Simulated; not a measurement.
# B6Cr2Th, BLYP: a self-consistent calculation at fixed positions

Program: an electronic-structure code (development build), plane waves with its own PAW datasets. The cell is strained, with displaced atoms. It was generated, and needn't be a real material.

## Input

Lengths are in Å, energies in eV and positions fractional. Keys for the starting density, mixing and convergence are left out.

```yaml
crystal:
  lattice:
    - [-1.645012, 3.321876, 4.116183]
    - [3.256657, 0.018336, -0.027047]
    - [1.68328, 3.58343, -4.307845]
  atoms:
    - { symbol: B, position: [0.561843, 0.308831, 0.942996] }
    - { symbol: B, position: [0.062063, 0.311088, 0.458788] }
    - { symbol: B, position: [0.449824, 0.67531, 0.061893] }
    - { symbol: B, position: [0.929939, 0.683742, 0.543204] }
    - { symbol: Cr, position: [0.344969, 0.827274, 0.630543] }
    - { symbol: Cr, position: [0.655818, 0.112326, 0.373525] }
    - { symbol: Th, position: [0.991725, 0.985494, 0.01309] }
    - { symbol: B, position: [0.634729, 0.475334, 0.630088] }
    - { symbol: B, position: [0.369315, 0.543436, 0.352839] }
kpoints:
  mp_grid: { grid: [4, 6, 4], shift: [0.0, 0.5, 0.0] }
magnetization:
  spin_polarized: false
scf:
  occupations: { method: fermi_dirac, width: 0.0362 }
  lower_state_search: "off"
hamiltonian:
  pseudopotentials: { kind: paw }
  xc: blyp
basis:
  ecutwfc: 420
```

## Result

- Free energy: -20975.3733 eV per cell, -2330.5970 eV per atom (its zero depends on the PAW datasets)
- Energy extrapolated to zero smearing: -20975.3659 eV per cell
- Valence electrons: 58
- k-points at the start of the run: 48
- Spin: not polarised

Electrons near each atom are the smooth valence density's integral over a sphere (radii in Å: B 1.15, Cr 1.40, Th 1.40). The spheres may overlap, only waves up to 11 Å⁻¹ are summed, and the values aren't ionic charges.

| Atom | Electrons |
|---|---|
| B 1 | 3.01 |
| B 2 | 3.17 |
| B 3 | 3.06 |
| B 4 | 3.24 |
| Cr 5 | 13.98 |
| Cr 6 | 14.15 |
| Th 7 | 8.67 |
| B 8 | 3.33 |
| B 9 | 3.32 |

Long-wave Fourier components of the smooth valence density, as the integral over the cell of the density times exp(-iG·r), in electrons:

| h k l | d, Å | Re | Im |
|---|---|---|---|
| 0 0 1 | 5.481 | -11.9 | -0.68 |
| 1 0 0 | 5.185 | -8.79 | 0.77 |
| 1 0 -1 | 4.193 | -0.45 | 0.52 |
| 1 0 1 | 3.448 | 17.9 | -0.37 |
| 1 -1 -1 | 3.052 | 11.2 | -1.93 |
| 0 1 0 | 3.019 | 10.3 | 2.72 |
| 0 1 1 | 2.956 | -12.2 | -3.31 |
| 1 -1 0 | 2.933 | -13.1 | 3.50 |
| 0 0 2 | 2.740 | 5.91 | -0.64 |
| 1 0 -2 | 2.643 | 16.2 | 1.23 |
| 2 0 0 | 2.592 | -0.78 | 0.29 |
| 2 0 -1 | 2.541 | 16.3 | 0.63 |
| 1 -1 -2 | 2.462 | 5.62 | -0.02 |
| 0 1 -1 | 2.414 | 4.87 | 0.61 |

This state isn't known to be the ground state. Spin polarisation was switched off, and a magnetic state may lie much lower.
